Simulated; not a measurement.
# Os4Lu2Si4, PBE: a self-consistent calculation at fixed positions

Program: an electronic-structure code (development build), plane waves with its own PAW datasets. The cell matches entry 1538244 of the Crystallography Open Database, at 0.970 times its volume per atom.

## Input

Lengths are in Å, energies in eV and positions fractional. Keys for the starting density, mixing and convergence are left out.

```yaml
crystal:
  lattice:
    - [-2.03883149, 2.03883149, 4.73785697]
    - [2.03883149, -2.03883149, 4.73785697]
    - [4.07766297, 4.07766297, -9.47571393]
  atoms:
    - { symbol: Os, position: [0.75, 0.25, 0.25] }
    - { symbol: Os, position: [0.75, 0.25, 0.75] }
    - { symbol: Os, position: [0.25, 0.75, 0.25] }
    - { symbol: Os, position: [0.25, 0.75, 0.75] }
    - { symbol: Lu, position: [0.0, 0.0, 0.0] }
    - { symbol: Lu, position: [0.0, 0.0, 0.5] }
    - { symbol: Si, position: [0.375, 0.375, 0.0] }
    - { symbol: Si, position: [0.375, 0.375, 0.5] }
    - { symbol: Si, position: [0.625, 0.625, 0.0] }
    - { symbol: Si, position: [0.625, 0.625, 0.5] }
kpoints:
  mp_grid: { grid: [5, 5, 3], shift: [0.5, 0.5, 0.0] }
magnetization:
  spin_polarized: false
scf:
  occupations: { method: fermi_dirac }
hamiltonian:
  pseudopotentials: { kind: paw }
  xc: pbe
basis:
  ecutwfc: 420
```

## Result

- Free energy: -77552.7354 eV per cell, -7755.2735 eV per atom (its zero depends on the PAW datasets)
- Energy extrapolated to zero smearing: -77552.6471 eV per cell
- Valence electrons: 130
- k-points at the start of the run: 24
- Spin: not polarised

Electrons near each atom are the smooth valence density's integral over a sphere (radii in Å: Os 1.40, Lu 1.40, Si 1.40). The spheres may overlap, only waves up to 11 Å⁻¹ are summed, and the values aren't ionic charges.

| Atom | Electrons |
|---|---|
| Os 1 | 15.28 |
| Os 2 | 15.28 |
| Os 3 | 15.28 |
| Os 4 | 15.28 |
| Lu 5 | 22.89 |
| Lu 6 | 22.89 |
| Si 7 | 4.34 |
| Si 8 | 4.34 |
| Si 9 | 4.34 |
| Si 10 | 4.34 |

Long-wave Fourier components of the smooth valence density, as its integral over the cell times exp(-iG·r), in electrons:

| h k l | d, Å | Re | Im |
|---|---|---|---|
| 1 1 -2 | 4.738 | -8.67 | 0.00 |
| 0 1 0 | 3.746 | 33.4 | 0.00 |
| 0 1 -2 | 3.746 | 33.4 | 0.00 |
| 1 0 -2 | 3.746 | 33.4 | 0.00 |
| 1 0 0 | 3.746 | 33.4 | 0.00 |
| 1 -1 0 | 2.883 | 2.47 | 0.00 |
| 0 0 2 | 2.883 | 2.47 | 0.00 |
| 1 2 -4 | 2.497 | 32.0 | 0.00 |
| 1 2 -2 | 2.497 | 32.0 | 0.00 |
| 2 1 -2 | 2.497 | 32.0 | 0.00 |
| 2 1 -4 | 2.497 | 32.0 | 0.00 |
| 0 2 -2 | 2.463 | 58.6 | 0.00 |
| 2 0 -2 | 2.463 | 58.6 | 0.00 |
| 1 1 0 | 2.463 | 58.6 | 0.00 |

This state isn't known to be the ground state.
